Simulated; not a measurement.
# O8W2CuLi2, PBE: a self-consistent calculation at fixed positions

Program: an electronic-structure code (development build), plane waves with its own PAW datasets. The cell is disordered. It was generated, and needn't be a real material.

## Input

Lengths are in Å, energies in eV and positions fractional. Keys for the starting density, mixing and convergence are left out.

```yaml
crystal:
  lattice:
    - [5.269138, -0.125049, 0.608821]
    - [-0.455465, 5.471277, 0.129633]
    - [-0.151314, -0.517982, 4.948814]
  atoms:
    - { symbol: O, position: [0.910492, 0.343013, 0.632522] }
    - { symbol: O, position: [0.779368, 0.236738, 0.932939] }
    - { symbol: W, position: [0.888996, 0.922523, 0.179426] }
    - { symbol: W, position: [0.361262, 0.081472, 0.865791] }
    - { symbol: Cu, position: [0.190839, 0.393965, 0.296882] }
    - { symbol: O, position: [0.910068, 0.510781, 0.056611] }
    - { symbol: O, position: [0.613045, 0.44485, 0.73278] }
    - { symbol: Li, position: [0.375337, 0.848483, 0.347516] }
    - { symbol: Li, position: [0.242745, 0.577356, 0.785357] }
    - { symbol: O, position: [0.665698, 0.143543, 0.513366] }
    - { symbol: O, position: [0.884046, 0.612705, 0.483445] }
    - { symbol: O, position: [0.602944, 0.457129, 0.234709] }
    - { symbol: O, position: [0.619371, 0.747474, 0.64218] }
kpoints:
  mp_grid: { grid: [4, 4, 4], shift: [0.0, 0.0, 0.0] }
magnetization:
  spin_polarized: false
scf:
  occupations: { method: fermi_dirac }
  lower_state_search: "off"
hamiltonian:
  pseudopotentials: { kind: paw }
  xc: pbe
basis:
  ecutwfc: 420
```

## Result

- Free energy: -32308.9539 eV per cell, -2485.3041 eV per atom (its zero depends on the PAW datasets)
- Energy extrapolated to zero smearing: -32308.7888 eV per cell
- Valence electrons: 101
- k-points at the start of the run: 36
- Spin: not polarised

Electrons near each atom are the smooth valence density's integral over a sphere (radii in Å: O 0.95, W 1.40, Cu 1.40, Li 1.40). The spheres may overlap, only waves up to 11 Å⁻¹ are summed, and the values aren't ionic charges.

| Atom | Electrons |
|---|---|
| O 1 | 5.47 |
| O 2 | 5.50 |
| W 3 | 11.89 |
| W 4 | 11.95 |
| Cu 5 | 18.48 |
| O 6 | 5.48 |
| O 7 | 5.45 |
| Li 8 | 2.97 |
| Li 9 | 3.06 |
| O 10 | 5.48 |
| O 11 | 5.46 |
| O 12 | 5.35 |
| O 13 | 5.41 |

Long-wave Fourier components of the smooth valence density, as its integral over the cell times exp(-iG·r), in electrons:

| h k l | d, Å | Re | Im |
|---|---|---|---|
| 0 1 0 | 5.449 | -13.8 | -15.9 |
| 1 0 0 | 5.261 | 4.95 | 8.08 |
| 0 0 1 | 4.948 | -1.73 | -9.38 |
| 1 -1 0 | 3.983 | -0.97 | 1.75 |
| 0 1 -1 | 3.796 | 9.29 | -11.2 |
| 1 0 1 | 3.755 | -7.36 | -17.8 |
| 1 1 0 | 3.614 | -13.9 | 2.57 |
| 0 1 1 | 3.543 | 9.02 | 5.69 |
| 1 0 -1 | 3.470 | 10.3 | 13.1 |
| 1 -1 1 | 3.285 | 14.6 | -22.9 |
| 1 -1 -1 | 2.947 | -12.7 | 3.85 |
| 1 1 1 | 2.930 | 21.3 | 5.22 |
| 1 1 -1 | 2.907 | -10.7 | -7.36 |
| 0 2 0 | 2.725 | 11.5 | 12.5 |

This state isn't known to be the ground state.
